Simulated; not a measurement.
# Fe4C4O12, PBE: a self-consistent calculation at fixed positions

Program: an electronic-structure code (development build), plane waves with its own PAW datasets. The cell matches entry 9015606 of the Crystallography Open Database, at 0.974 times its volume per atom.

## Input

Lengths are in Å, energies in eV and positions fractional. Keys for the starting density, mixing and convergence are left out.

```yaml
crystal:
  lattice:
    - [0.0, 2.49242476, 8.32011663]
    - [-2.15850352, -1.24621238, 8.32011663]
    - [2.15850352, -1.24621238, 8.32011663]
  atoms:
    - { symbol: Fe, position: [0.0, 0.0, 0.0] }
    - { symbol: Fe, position: [0.5, 0.5, 0.5] }
    - { symbol: Fe, position: [0.25, 0.25, 0.25] }
    - { symbol: Fe, position: [0.75, 0.75, 0.75] }
    - { symbol: C, position: [0.125, 0.125, 0.125] }
    - { symbol: C, position: [0.625, 0.625, 0.625] }
    - { symbol: C, position: [0.375, 0.375, 0.375] }
    - { symbol: C, position: [0.875, 0.875, 0.875] }
    - { symbol: O, position: [0.125, 0.836, 0.414] }
    - { symbol: O, position: [0.625, 0.336, 0.914] }
    - { symbol: O, position: [0.414, 0.125, 0.836] }
    - { symbol: O, position: [0.914, 0.625, 0.336] }
    - { symbol: O, position: [0.336, 0.914, 0.625] }
    - { symbol: O, position: [0.836, 0.414, 0.125] }
    - { symbol: O, position: [0.375, 0.664, 0.086] }
    - { symbol: O, position: [0.875, 0.164, 0.586] }
    - { symbol: O, position: [0.086, 0.375, 0.664] }
    - { symbol: O, position: [0.586, 0.875, 0.164] }
    - { symbol: O, position: [0.164, 0.586, 0.875] }
    - { symbol: O, position: [0.664, 0.086, 0.375] }
kpoints:
  mp_grid: { grid: [5, 5, 5], shift: [0.5, 0.5, 0.5] }
magnetization:
  spin_polarized: false
scf:
  occupations: { method: fermi_dirac, width: 0.0111 }
hamiltonian:
  pseudopotentials: { kind: paw }
  xc: pbe
basis:
  ecutwfc: 420
```

## Result

- Free energy: -25720.5666 eV per cell, -1286.0283 eV per atom (its zero depends on the PAW datasets)
- Energy extrapolated to zero smearing: -25720.5666 eV per cell
- Valence electrons: 152
- k-points at the start of the run: 19
- Spin: not polarised

Electrons near each atom are the smooth valence density's integral over a sphere (radii in Å: Fe 1.40, C 1.06, O 0.95). The spheres may overlap, only waves up to 11 Å⁻¹ are summed, and the values aren't ionic charges.

| Atom | Electrons |
|---|---|
| Fe 1 | 17.71 |
| Fe 2 | 17.71 |
| Fe 3 | 17.71 |
| Fe 4 | 17.71 |
| C 5 | 6.52 |
| C 6 | 6.52 |
| C 7 | 6.52 |
| C 8 | 6.52 |
| O 9 | 6.18 |
| O 10 | 6.18 |
| O 11 | 6.18 |
| O 12 | 6.18 |
| O 13 | 6.18 |
| O 14 | 6.18 |
| O 15 | 6.18 |
| O 16 | 6.18 |
| O 17 | 6.18 |
| O 18 | 6.18 |
| O 19 | 6.18 |
| O 20 | 6.18 |

Long-wave Fourier components of the smooth valence density, as its integral over the cell times exp(-iG·r), in electrons:

| h k l | d, Å | Re | Im |
|---|---|---|---|
| 2 1 1 | 3.207 | 29.2 | 0.00 |
| 1 2 1 | 3.207 | 29.2 | 0.00 |
| 1 1 2 | 3.207 | 29.2 | 0.00 |
| 2 3 3 | 2.396 | 53.4 | 0.00 |
| 3 3 2 | 2.396 | 53.4 | 0.00 |
| 3 2 3 | 2.396 | 53.4 | 0.00 |
| 1 0 -1 | 2.159 | 23.2 | 0.00 |
| 1 -1 0 | 2.159 | 23.2 | 0.00 |
| 0 1 -1 | 2.159 | 23.2 | 0.00 |
| 4 4 4 | 2.080 | -8.18 | 0.00 |
| 1 3 2 | 1.916 | -27.7 | 0.00 |
| 3 1 2 | 1.916 | 27.7 | 0.00 |
| 3 2 1 | 1.916 | -27.7 | 0.00 |
| 1 2 3 | 1.916 | 27.7 | 0.00 |

This state isn't known to be the ground state.
